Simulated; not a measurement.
# Te6B2, a composed functional: a self-consistent calculation at fixed positions

Program: an electronic-structure code (development build), plane waves with its own PAW datasets. The cell is a known structure type with other elements put in, at an estimated volume, with no exact symmetry. It was generated, and needn't be a real material.

## Input

Lengths are in Å, energies in eV and positions fractional. Keys for the starting density, mixing and convergence are left out.

```yaml
crystal:
  lattice:
    - [6.77444736, 0.0491386, 0.06405933]
    - [-3.34466917, 5.59123315, 0.01446111]
    - [0.06863957, 0.05752171, 7.19678713]
  atoms:
    - { symbol: Te, position: [0.331451, 0.009017, 0.26426] }
    - { symbol: Te, position: [0.311669, 0.317882, 0.739632] }
    - { symbol: Te, position: [0.965369, 0.306935, 0.295747] }
    - { symbol: Te, position: [0.680715, 0.997067, 0.754313] }
    - { symbol: Te, position: [0.665576, 0.652873, 0.243217] }
    - { symbol: Te, position: [0.987623, 0.672599, 0.762276] }
    - { symbol: B, position: [0.336305, 0.654648, 0.247741] }
    - { symbol: B, position: [0.632923, 0.332642, 0.757797] }
kpoints:
  mp_grid: { grid: [3, 3, 3], shift: [0.5, 0.5, 0.5] }
magnetization:
  spin_polarized: false
scf:
  occupations: { method: gaussian, width: 0.0161 }
  lower_state_search: "off"
hamiltonian:
  pseudopotentials: { kind: paw }
  xc:
    exchange: { pbe: { weight: 1.0, kappa: 0.843, mu: 0.1923 } }
    correlation: { pbe: { weight: 1.0, beta: 0.0693 } }
basis:
  ecutwfc: 420
```

## Result

- Free energy: -42034.8186 eV per cell, -5254.3523 eV per atom (its zero depends on the PAW datasets)
- Energy extrapolated to zero smearing: -42034.8169 eV per cell
- Valence electrons: 102
- k-points at the start of the run: 14
- Spin: not polarised

Electrons near each atom are the smooth valence density's integral over a sphere (radii in Å: Te 1.40, B 1.15). The spheres may overlap, only waves up to 11 Å⁻¹ are summed, and the values aren't ionic charges.

| Atom | Electrons |
|---|---|
| Te 1 | 13.91 |
| Te 2 | 14.01 |
| Te 3 | 13.87 |
| Te 4 | 13.89 |
| Te 5 | 13.94 |
| Te 6 | 13.92 |
| B 7 | 2.44 |
| B 8 | 2.56 |

Long-wave Fourier components of the smooth valence density, as its integral over the cell times exp(-iG·r), in electrons:

| h k l | d, Å | Re | Im |
|---|---|---|---|
| 0 0 1 | 7.195 | -4.00 | 0.59 |
| 1 0 0 | 5.838 | -0.45 | 3.31 |
| 1 -1 0 | 5.763 | 1.11 | -1.50 |
| 0 1 0 | 5.615 | 0.12 | -2.52 |
| 1 0 1 | 4.589 | -3.69 | 4.62 |
| 1 -1 1 | 4.515 | 2.82 | -0.45 |
| 1 -1 -1 | 4.481 | 0.28 | -4.76 |
| 1 0 -1 | 4.480 | -0.51 | -0.93 |
| 0 1 1 | 4.461 | 1.89 | 5.71 |
| 0 1 -1 | 4.392 | -1.91 | 4.62 |
| 0 0 2 | 3.598 | -65.1 | 7.73 |
| 2 -1 0 | 3.386 | -28.4 | -1.72 |
| 1 1 0 | 3.297 | -24.8 | -2.34 |
| 1 -2 0 | 3.256 | -27.9 | 1.08 |

This state isn't known to be the ground state.
